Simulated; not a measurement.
# Co4As4, PBE with spin-orbit coupling: a self-consistent calculation at fixed positions

Program: an electronic-structure code (development build), plane waves with its own PAW datasets. The cell is a known structure type with other elements put in, then strained and with its atoms displaced. It was generated, and needn't be a real material.

## Input

Lengths are in Å, energies in eV and positions fractional. Keys for the starting density, mixing and convergence are left out.

```yaml
crystal:
  lattice:
    - [5.709981, -0.019324, 0.042025]
    - [-0.01231, 3.594863, 0.000123]
    - [0.044866, 0.000206, 5.972095]
  atoms:
    - { symbol: Co, position: [0.070488, 0.254952, 0.195211], spin: 3, spin_axis: [0.00751, 3.0e-05, 0.99997] }
    - { symbol: Co, position: [0.436967, 0.744551, 0.721771], spin: -3, spin_axis: [0.00751, 3.0e-05, 0.99997] }
    - { symbol: Co, position: [0.551968, 0.193052, 0.297095], spin: 3, spin_axis: [0.00751, 3.0e-05, 0.99997] }
    - { symbol: Co, position: [0.929191, 0.732037, 0.779902], spin: -3, spin_axis: [0.00751, 3.0e-05, 0.99997] }
    - { symbol: As, position: [0.227695, 0.23792, 0.602548] }
    - { symbol: As, position: [0.283114, 0.725262, 0.106393] }
    - { symbol: As, position: [0.656161, 0.246544, 0.937621] }
    - { symbol: As, position: [0.813433, 0.793356, 0.397841] }
kpoints:
  mp_grid: { grid: [3, 5, 3], shift: [0.5, 0.5, 0.5] }
magnetization:
  noncollinear: true
  spin_orbit: true
scf:
  occupations: { method: fermi_dirac }
hamiltonian:
  pseudopotentials: { kind: paw_fr }
  xc: pbe
basis:
  ecutwfc: 420
```

## Result

- Free energy: -39930.2954 eV per cell, -4991.2869 eV per atom (its zero depends on the PAW datasets)
- Energy extrapolated to zero smearing: -39930.1828 eV per cell
- Valence electrons: 128
- k-points at the start of the run: 45
- Spin: spinor wavefunctions
- Total spin moment of the cell: about (1.0, 0.1, -0.2) μB

Electrons near each atom are the smooth valence density's integral over a sphere (radii in Å: Co 1.39, As 1.40). The spheres may overlap, only waves up to 11 Å⁻¹ are summed, and the values aren't ionic charges. The spin moments are the program's own, under a smooth weight round each atom that overlaps its neighbours', so an atom can show some of a neighbour's spin and they needn't add up to the total.

| Atom | Electrons | Spin moment (x, y, z), μB |
|---|---|---|
| Co 1 | 16.92 | 0.10, 0.01, -0.02 |
| Co 2 | 16.91 | 0.16, 0.01, -0.04 |
| Co 3 | 16.99 | 0.10, 0.00, -0.02 |
| Co 4 | 16.50 | 0.64, 0.05, -0.17 |
| As 5 | 14.21 | 0.00, 0.00, 0.00 |
| As 6 | 14.38 | 0.00, 0.00, 0.00 |
| As 7 | 14.20 | -0.01, 0.00, 0.00 |
| As 8 | 14.21 | -0.01, 0.00, 0.00 |

Long-wave Fourier components of the smooth valence density, as the integral over the cell of the density times exp(-iG·r), in electrons:

| h k l | d, Å | Re | Im |
|---|---|---|---|
| 0 0 1 | 5.972 | 2.31 | -2.06 |
| 1 0 0 | 5.709 | -4.08 | -3.83 |
| 1 0 1 | 4.158 | 0.65 | -2.96 |
| 1 0 -1 | 4.096 | -0.60 | 1.60 |
| 0 1 0 | 3.595 | 4.74 | 0.24 |
| 0 1 1 | 3.080 | -31.9 | -7.88 |
| 0 1 -1 | 3.080 | 20.9 | 3.91 |
| 1 -1 0 | 3.051 | -1.22 | -0.74 |
| 1 1 0 | 3.033 | -7.06 | 10.0 |
| 0 0 2 | 2.986 | -28.7 | -3.48 |
| 2 0 0 | 2.855 | 5.10 | 0.47 |
| 1 -1 1 | 2.726 | -19.2 | 5.60 |
| 1 1 1 | 2.713 | 28.2 | -1.45 |
| 1 -1 -1 | 2.709 | -28.1 | -4.11 |

This state isn't known to be the ground state.
